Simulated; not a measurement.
# O6Cr, r2SCANh: a self-consistent calculation at fixed positions

Program: an electronic-structure code (development build), plane waves with its own PAW datasets. The system is an isolated atom, molecule or cluster in a periodic box.

## Input

Lengths are in Å, energies in eV and positions fractional. Keys for the starting density, mixing and convergence are left out.

```yaml
crystal:
  lattice:
    - [12.929516, 0.0, 0.0]
    - [0.0, 12.929516, 0.0]
    - [0.0, 0.0, 12.929516]
  atoms:
    - { symbol: O, position: [0.5, 0.5, 0.349256829] }
    - { symbol: O, position: [0.349256829, 0.5, 0.5] }
    - { symbol: O, position: [0.5, 0.349256829, 0.5] }
    - { symbol: Cr, position: [0.5, 0.5, 0.5], spin: 3 }
    - { symbol: O, position: [0.5, 0.5, 0.650743171] }
    - { symbol: O, position: [0.5, 0.650743171, 0.5] }
    - { symbol: O, position: [0.650743171, 0.5, 0.5] }
kpoints:
  mp_grid: { grid: [1, 1, 1], shift: [0, 0, 0] }
magnetization:
  spin_polarized: true
scf:
  occupations: { method: fermi_dirac, width: 0.0261 }
hamiltonian:
  pseudopotentials: { kind: paw }
  xc: r2scanh
basis:
  ecutwfc: 500
```

## Result

- Free energy: -6772.2143 eV per cell, -967.4592 eV per atom (its zero depends on the PAW datasets)
- Valence electrons: 50
- Spin: collinear
- Total spin moment of the cell: about -6.0 μB

Electrons near each atom are the smooth valence density's integral over a sphere (radii in Å: O 0.95, Cr 1.40). The spheres may overlap, only waves up to 11 Å⁻¹ are summed, and the values aren't ionic charges. The spin moments are the program's own, from other spheres that don't overlap.

| Atom | Electrons | Spin moment, μB |
|---|---|---|
| O 1 | 5.25 | -1.18 |
| O 2 | 5.25 | -1.18 |
| O 3 | 5.25 | -1.18 |
| Cr 4 | 14.21 | 1.77 |
| O 5 | 5.25 | -1.18 |
| O 6 | 5.25 | -1.18 |
| O 7 | 5.25 | -1.18 |

Long-wave Fourier components of the smooth valence density, as its integral over the cell times exp(-iG·r), in electrons:

| h k l | d, Å | Re | Im |
|---|---|---|---|
| 0 0 1 | 12.930 | -43.9 | 0.00 |
| 0 1 0 | 12.930 | -43.9 | 0.00 |
| 1 0 0 | 12.930 | -43.9 | 0.00 |
| 0 1 1 | 9.143 | 38.1 | 0.00 |
| 0 1 -1 | 9.143 | 38.1 | 0.00 |
| 1 0 1 | 9.143 | 38.1 | 0.00 |
| 1 0 -1 | 9.143 | 38.1 | 0.00 |
| 1 1 0 | 9.143 | 38.1 | 0.00 |
| 1 -1 0 | 9.143 | 38.1 | 0.00 |
| 1 1 1 | 7.465 | -32.5 | 0.00 |
| 1 1 -1 | 7.465 | -32.5 | 0.00 |
| 1 -1 1 | 7.465 | -32.5 | 0.00 |
| 1 -1 -1 | 7.465 | -32.5 | 0.00 |
| 0 0 2 | 6.465 | 31.1 | 0.00 |

This state isn't known to be the ground state.
